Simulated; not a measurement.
# Mn2Cr2F10, a composed functional: a self-consistent calculation at fixed positions

Program: an electronic-structure code (development build), plane waves with its own PAW datasets. The cell is a slab in vacuum. It was generated, and needn't be a real material.

## Input

Lengths are in Å, energies in eV and positions fractional. Keys for the starting density, mixing and convergence are left out.

```yaml
crystal:
  lattice:
    - [7.410491, 0.0, 0.0]
    - [1.851413, -4.86709, 0.0]
    - [0.0, 0.0, 21.06862951]
  atoms:
    - { symbol: Mn, position: [0.776392, 0.49736, 0.41796365] }
    - { symbol: Mn, position: [0.265907, 0.543121, 0.40344342] }
    - { symbol: Cr, position: [0.135837, 0.111444, 0.52844562] }
    - { symbol: Cr, position: [0.626831, 0.109664, 0.52616204] }
    - { symbol: F, position: [0.861355, 0.187257, 0.50656922] }
    - { symbol: F, position: [0.399989, 0.046261, 0.54275295] }
    - { symbol: F, position: [0.093157, 0.375877, 0.4604237] }
    - { symbol: F, position: [0.526929, 0.339062, 0.45377114] }
    - { symbol: F, position: [0.148756, 0.853513, 0.5889239] }
    - { symbol: F, position: [0.720055, 0.881348, 0.59655658] }
    - { symbol: F, position: [0.194713, 0.853945, 0.46392305] }
    - { symbol: F, position: [0.548716, 0.430853, 0.57028106] }
    - { symbol: F, position: [0.056966, 0.368907, 0.58790697] }
    - { symbol: F, position: [0.702786, 0.802484, 0.47719939] }
kpoints:
  mp_grid: { grid: [3, 4, 1], shift: [0.0, 0.0, 0.0] }
magnetization:
  spin_polarized: false
scf:
  occupations: { method: fermi_dirac }
  lower_state_search: "off"
hamiltonian:
  pseudopotentials: { kind: paw }
  xc: { exchange: { b88: 0.3, rpbe: 0.7 }, correlation: pbesol }
efield:
  axis: 3
  dipole_correction: true
basis:
  ecutwfc: 420
```

## Result

- Free energy: -22699.9947 eV per cell, -1621.4282 eV per atom (its zero depends on the PAW datasets)
- Energy extrapolated to zero smearing: -22699.4774 eV per cell
- Valence electrons: 128
- k-points at the start of the run: 7
- Spin: not polarised

Electrons near each atom are the smooth valence density's integral over a sphere (radii in Å: Mn 1.40, Cr 1.40, F 0.96). The spheres may overlap, only waves up to 11 Å⁻¹ are summed, and the values aren't ionic charges.

| Atom | Electrons |
|---|---|
| Mn 1 | 13.94 |
| Mn 2 | 14.02 |
| Cr 3 | 14.71 |
| Cr 4 | 14.69 |
| F 5 | 6.73 |
| F 6 | 6.74 |
| F 7 | 6.70 |
| F 8 | 6.71 |
| F 9 | 6.61 |
| F 10 | 6.59 |
| F 11 | 6.74 |
| F 12 | 6.63 |
| F 13 | 6.63 |
| F 14 | 6.75 |

Long-wave Fourier components of the smooth valence density, as its integral over the cell times exp(-iG·r), in electrons:

| h k l | d, Å | Re | Im |
|---|---|---|---|
| 0 0 1 | 21.069 | -117 | -0.66 |
| 0 0 2 | 10.534 | 87.6 | 0.42 |
| 0 0 3 | 7.023 | -49.3 | 0.85 |
| 1 0 0 | 6.926 | 1.19 | -1.00 |
| 1 0 1 | 6.580 | -2.36 | 0.88 |
| 1 0 -1 | 6.580 | 1.02 | -0.47 |
| 1 0 2 | 5.787 | 1.43 | 1.23 |
| 1 0 -2 | 5.787 | -2.66 | 2.35 |
| 0 0 4 | 5.267 | 13.3 | -2.60 |
| 1 0 3 | 4.931 | 1.42 | -4.80 |
| 1 0 -3 | 4.931 | 2.53 | -3.32 |
| 1 1 0 | 4.881 | 1.59 | -1.30 |
| 0 1 0 | 4.867 | -2.40 | -15.7 |
| 1 1 1 | 4.755 | -0.31 | -0.97 |

This state isn't known to be the ground state.
